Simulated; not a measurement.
# NiIr, PBE: a self-consistent calculation at fixed positions

Program: an electronic-structure code (development build), plane waves with its own PAW datasets. The cell is a known structure type with other elements put in, then strained and with its atoms displaced. It was generated, and needn't be a real material.

## Input

Lengths are in Å, energies in eV and positions fractional. Keys for the starting density, mixing and convergence are left out.

```yaml
crystal:
  lattice:
    - [2.72875, 0.00578, 0.008505]
    - [0.00578, 2.725072, -0.00233]
    - [0.008505, -0.00233, 2.724673]
  atoms:
    - { symbol: Ni, position: [0.504303, 0.528882, 0.515627] }
    - { symbol: Ir, position: [0.97493, 0.962062, 0.990243] }
kpoints:
  mp_grid: { grid: [7, 7, 7], shift: [0.5, 0.5, 0.5] }
magnetization:
  spin_polarized: false
scf:
  occupations: { method: fermi_dirac }
  lower_state_search: "off"
hamiltonian:
  pseudopotentials: { kind: paw }
  xc: pbe
basis:
  ecutwfc: 420
```

## Result

- Free energy: -17772.9283 eV per cell, -8886.4642 eV per atom (its zero depends on the PAW datasets)
- Energy extrapolated to zero smearing: -17772.9009 eV per cell
- Valence electrons: 35
- k-points at the start of the run: 172
- Spin: not polarised

Electrons near each atom are the smooth valence density's integral over a sphere (radii in Å: Ni 1.38, Ir 1.40). The spheres may overlap, only waves up to 11 Å⁻¹ are summed, and the values aren't ionic charges.

| Atom | Electrons |
|---|---|
| Ni 1 | 19.41 |
| Ir 2 | 16.89 |

Long-wave Fourier components of the smooth valence density, as its integral over the cell times exp(-iG·r), in electrons:

| h k l | d, Å | Re | Im |
|---|---|---|---|
| 1 0 0 | 2.729 | -4.11 | 1.77 |
| 0 1 0 | 2.725 | -4.04 | 4.48 |
| 0 0 1 | 2.725 | -3.96 | 1.83 |
| 1 0 1 | 1.934 | 15.3 | -0.12 |
| 1 1 0 | 1.932 | 14.8 | -0.06 |
| 0 1 -1 | 1.928 | 15.3 | 0.08 |
| 0 1 1 | 1.925 | 14.7 | -1.25 |
| 1 -1 0 | 1.924 | 15.2 | 1.13 |
| 1 0 -1 | 1.922 | 15.3 | 1.22 |
| 1 1 1 | 1.579 | -4.89 | 3.96 |
| 1 -1 1 | 1.576 | -4.92 | -0.53 |
| 1 1 -1 | 1.574 | -5.07 | 1.99 |
| 1 -1 -1 | 1.568 | -4.70 | -2.51 |
| 2 0 0 | 1.364 | 8.89 | 0.28 |

This state isn't known to be the ground state.
